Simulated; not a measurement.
# La2O6Mn2, PBE +U: a self-consistent calculation at fixed positions

Program: an electronic-structure code (development build), plane waves with its own PAW datasets. The cell matches entry 1531526 of the Crystallography Open Database, at 1.045 times its volume per atom.

## Input

Lengths are in Å, energies in eV and positions fractional. Keys for the starting density, mixing and convergence are left out.

```yaml
crystal:
  lattice:
    - [2.791332, 1.611572, 4.491189]
    - [-2.791332, 1.611572, 4.491189]
    - [0.0, -3.223155, 4.491189]
  atoms:
    - { symbol: La, position: [0.75, 0.75, 0.75] }
    - { symbol: La, position: [0.25, 0.25, 0.25] }
    - { symbol: O, position: [0.8067, 0.6933, 0.25] }
    - { symbol: O, position: [0.25, 0.8067, 0.6933] }
    - { symbol: O, position: [0.6933, 0.25, 0.8067] }
    - { symbol: O, position: [0.1933, 0.3067, 0.75] }
    - { symbol: O, position: [0.75, 0.1933, 0.3067] }
    - { symbol: O, position: [0.3067, 0.75, 0.1933] }
    - { symbol: Mn, position: [0.0, 0.0, 0.0], spin: 4.5 }
    - { symbol: Mn, position: [0.5, 0.5, 0.5], spin: 4.5 }
kpoints:
  mp_grid: { grid: [4, 4, 4], shift: [0.5, 0.5, 0.5] }
magnetization:
  spin_polarized: true
scf:
  occupations: { method: fermi_dirac, width: 0.0634 }
hamiltonian:
  pseudopotentials: { kind: paw }
  xc: pbe
  hubbard:
    projectors: all-electron-ortho-atomic
    sites: [{ species: Mn, l: d, u_eff: 6.73 }]
basis:
  ecutwfc: 420
```

## Result

- Free energy: -23707.8902 eV per cell, -2370.7890 eV per atom (its zero depends on the PAW datasets)
- Energy extrapolated to zero smearing: -23707.8820 eV per cell
- Valence electrons: 88
- k-points at the start of the run: 32 (the crystal's symmetry wasn't imposed)
- Spin: collinear
- Total spin moment of the cell: about 8.0 μB

Electrons near each atom are the smooth valence density's integral over a sphere (radii in Å: La 1.40, O 0.95, Mn 1.40). The spheres may overlap, only waves up to 11 Å⁻¹ are summed, and the values aren't ionic charges. The spin moments are the program's own, from other spheres that don't overlap.

| Atom | Electrons | Spin moment, μB |
|---|---|---|
| La 1 | 8.16 | 0.01 |
| La 2 | 8.16 | 0.01 |
| O 3 | 5.71 | -0.09 |
| O 4 | 5.71 | -0.09 |
| O 5 | 5.71 | -0.09 |
| O 6 | 5.71 | -0.09 |
| O 7 | 5.71 | -0.09 |
| O 8 | 5.71 | -0.09 |
| Mn 9 | 15.09 | 3.67 |
| Mn 10 | 15.09 | 3.67 |

Long-wave Fourier components of the smooth valence density, as its integral over the cell times exp(-iG·r), in electrons:

| h k l | d, Å | Re | Im |
|---|---|---|---|
| 0 1 1 | 3.928 | 20.8 | 0.00 |
| 1 0 1 | 3.928 | 20.8 | 0.00 |
| 1 1 0 | 3.928 | 20.8 | 0.00 |
| 1 -1 0 | 2.791 | 17.0 | 0.00 |
| 0 1 -1 | 2.791 | 17.0 | 0.00 |
| 1 0 -1 | 2.791 | 17.0 | 0.00 |
| 1 1 2 | 2.764 | 18.9 | 0.00 |
| 1 2 1 | 2.764 | 18.9 | 0.00 |
| 2 1 1 | 2.764 | 18.9 | 0.00 |
| 0 1 2 | 2.371 | 10.1 | 0.00 |
| 1 0 2 | 2.371 | -10.1 | 0.00 |
| 0 2 1 | 2.371 | -10.1 | 0.00 |
| 2 0 1 | 2.371 | 10.1 | 0.00 |
| 1 2 0 | 2.371 | 10.1 | 0.00 |

This state isn't known to be the ground state.
